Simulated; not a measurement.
# SeCs2Cl6Br8Ba4Zn2, a composed functional: a self-consistent calculation at fixed positions

Program: an electronic-structure code (development build), plane waves with its own PAW datasets. The cell is a stack of two films. It was generated, and needn't be a real material.

## Input

Lengths are in Å, energies in eV and positions fractional. Keys for the starting density, mixing and convergence are left out.

```yaml
crystal:
  lattice:
    - [7.381139, 0.023528, -0.002559]
    - [-0.024004, -7.544408, -0.023263]
    - [-0.005016, 0.044685, 14.503069]
  atoms:
    - { symbol: Se, position: [0.899211, 0.516439, 0.083808] }
    - { symbol: Cs, position: [0.87304, 0.011813, 0.241367] }
    - { symbol: Cs, position: [0.358389, 0.473533, 0.25646] }
    - { symbol: Cl, position: [0.670962, 0.730189, 0.087078] }
    - { symbol: Cl, position: [0.135788, 0.738749, 0.079283] }
    - { symbol: Cl, position: [0.130392, 0.257118, 0.085138] }
    - { symbol: Cl, position: [0.666516, 0.300328, 0.093692] }
    - { symbol: Cl, position: [0.895193, 0.498402, 0.237965] }
    - { symbol: Cl, position: [0.362602, 0.000323, 0.252242] }
    - { symbol: Br, position: [0.087708, 0.979003, 0.869333] }
    - { symbol: Br, position: [0.757674, 0.458325, 0.952703] }
    - { symbol: Br, position: [0.202792, 0.921295, 0.528497] }
    - { symbol: Br, position: [0.957173, 0.454439, 0.700288] }
    - { symbol: Ba, position: [0.574647, 0.92854, 0.924544] }
    - { symbol: Ba, position: [0.212926, 0.485511, 0.876573] }
    - { symbol: Zn, position: [0.520361, 0.97513, 0.416046] }
    - { symbol: Zn, position: [0.667258, 0.455951, 0.749726] }
    - { symbol: Br, position: [0.717729, 0.220283, 0.466967] }
    - { symbol: Br, position: [0.511759, 0.690791, 0.720274] }
    - { symbol: Br, position: [0.508932, 0.192687, 0.738421] }
    - { symbol: Br, position: [0.742721, 0.700813, 0.464516] }
    - { symbol: Ba, position: [0.874145, 0.967797, 0.660099] }
    - { symbol: Ba, position: [0.356229, 0.456528, 0.543453] }
kpoints:
  mp_grid: { grid: [3, 3, 2], shift: [0.5, 0.5, 0.0] }
magnetization:
  spin_polarized: false
scf:
  occupations: { method: fermi_dirac }
  lower_state_search: "off"
hamiltonian:
  pseudopotentials: { kind: paw }
  xc: { exchange: r2scan, correlation: pbesol }
basis:
  ecutwfc: 500
```

## Result

- Free energy: -76375.6475 eV per cell, -3320.6803 eV per atom (its zero depends on the PAW datasets)
- Energy extrapolated to zero smearing: -76375.4462 eV per cell
- Valence electrons: 196
- k-points at the start of the run: 10
- Spin: not polarised

Electrons near each atom are the smooth valence density's integral over a sphere (radii in Å: Se 1.40, Cs 1.40, Cl 1.28, Br 1.40, Ba 1.40, Zn 1.40). The spheres may overlap, only waves up to 11 Å⁻¹ are summed, and the values aren't ionic charges.

| Atom | Electrons |
|---|---|
| Se 1 | 15.37 |
| Cs 2 | 6.69 |
| Cs 3 | 6.68 |
| Cl 4 | 6.35 |
| Cl 5 | 6.22 |
| Cl 6 | 6.23 |
| Cl 7 | 6.34 |
| Cl 8 | 6.32 |
| Cl 9 | 6.18 |
| Br 10 | 6.08 |
| Br 11 | 6.41 |
| Br 12 | 6.10 |
| Br 13 | 6.22 |
| Ba 14 | 7.32 |
| Ba 15 | 7.30 |
| Zn 16 | 10.98 |
| Zn 17 | 11.73 |
| Br 18 | 6.14 |
| Br 19 | 6.31 |
| Br 20 | 6.21 |
| Br 21 | 6.07 |
| Ba 22 | 7.30 |
| Ba 23 | 7.30 |

Long-wave Fourier components of the smooth valence density, as its integral over the cell times exp(-iG·r), in electrons:

| h k l | d, Å | Re | Im |
|---|---|---|---|
| 0 0 1 | 14.503 | 15.7 | -0.67 |
| 0 1 0 | 7.544 | -19.1 | 1.14 |
| 1 0 0 | 7.381 | -5.91 | 26.8 |
| 0 0 2 | 7.251 | -0.53 | -17.7 |
| 0 1 -1 | 6.710 | -26.8 | 6.79 |
| 0 1 1 | 6.676 | -22.9 | -6.64 |
| 1 0 -1 | 6.580 | 24.7 | 13.9 |
| 1 0 1 | 6.576 | 20.4 | -2.76 |
| 1 -1 0 | 5.293 | -14.6 | -13.3 |
| 1 1 0 | 5.259 | -12.2 | -11.3 |
| 0 1 -2 | 5.244 | 6.19 | -14.1 |
| 0 1 2 | 5.212 | 4.56 | 31.9 |
| 1 0 -2 | 5.175 | -5.36 | 23.0 |
| 1 0 2 | 5.171 | 12.4 | -23.5 |

This state isn't known to be the ground state.
